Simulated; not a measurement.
# Cu2Fe2Se4, RPBE: a self-consistent calculation at fixed positions

Program: an electronic-structure code (development build), plane waves with its own PAW datasets. The cell is a known structure type with other elements put in, at an estimated volume. It was generated, and needn't be a real material.

## Input

Lengths are in Å, energies in eV and positions fractional. Keys for the starting density, mixing and convergence are left out.

```yaml
crystal:
  lattice:
    - [0.0, 5.491291, 0.0]
    - [5.491291, 0.0, 0.0]
    - [2.745645, 2.745645, -5.410826]
  atoms:
    - { symbol: Cu, position: [0.0, 0.0, 0.0] }
    - { symbol: Cu, position: [0.75, 0.25, 0.5] }
    - { symbol: Fe, position: [0.5, 0.5, 0.0] }
    - { symbol: Fe, position: [0.25, 0.75, 0.5] }
    - { symbol: Se, position: [0.375, 0.3824, 0.75] }
    - { symbol: Se, position: [0.6176, 0.125, 0.25] }
    - { symbol: Se, position: [0.875, 0.8676, 0.75] }
    - { symbol: Se, position: [0.1324, 0.625, 0.25] }
kpoints:
  mp_grid: { grid: [4, 4, 4], shift: [0.0, 0.0, 0.0] }
magnetization:
  spin_polarized: false
scf:
  occupations: { method: fermi_dirac }
  lower_state_search: "off"
hamiltonian:
  pseudopotentials: { kind: paw }
  xc: rpbe
basis:
  ecutwfc: 420
```

## Result

- Free energy: -44132.1293 eV per cell, -5516.5162 eV per atom (its zero depends on the PAW datasets)
- Energy extrapolated to zero smearing: -44131.9943 eV per cell
- Valence electrons: 134
- k-points at the start of the run: 13
- Spin: not polarised

Electrons near each atom are the smooth valence density's integral over a sphere (radii in Å: Cu 1.40, Fe 1.40, Se 1.40). The spheres may overlap, only waves up to 11 Å⁻¹ are summed, and the values aren't ionic charges.

| Atom | Electrons |
|---|---|
| Cu 1 | 18.66 |
| Cu 2 | 18.66 |
| Fe 3 | 15.76 |
| Fe 4 | 15.76 |
| Se 5 | 15.21 |
| Se 6 | 15.21 |
| Se 7 | 15.21 |
| Se 8 | 15.21 |

Long-wave Fourier components of the smooth valence density, as the integral over the cell of the density times exp(-iG·r), in electrons:

| h k l | d, Å | Re | Im |
|---|---|---|---|
| 0 1 0 | 4.897 | 2.19 | -2.19 |
| 0 1 1 | 4.897 | 2.19 | 2.19 |
| 1 0 0 | 4.897 | 2.19 | 2.19 |
| 1 0 1 | 4.897 | 2.19 | -2.19 |
| 1 -1 1 | 3.155 | 53.2 | 44.8 |
| 1 -1 -1 | 3.155 | 53.2 | -44.8 |
| 1 1 0 | 3.155 | 53.2 | 44.8 |
| 1 1 2 | 3.155 | 53.2 | -44.8 |
| 0 1 2 | 3.015 | 3.86 | -3.86 |
| 0 1 -1 | 3.015 | 3.86 | 3.86 |
| 1 0 2 | 3.015 | 3.86 | 3.86 |
| 1 0 -1 | 3.015 | 3.86 | -3.86 |
| 0 2 1 | 2.746 | 8.76 | 0.00 |
| 2 0 1 | 2.746 | 8.76 | 0.00 |

This state isn't known to be the ground state. Spin polarisation was switched off, and a magnetic state may lie much lower.
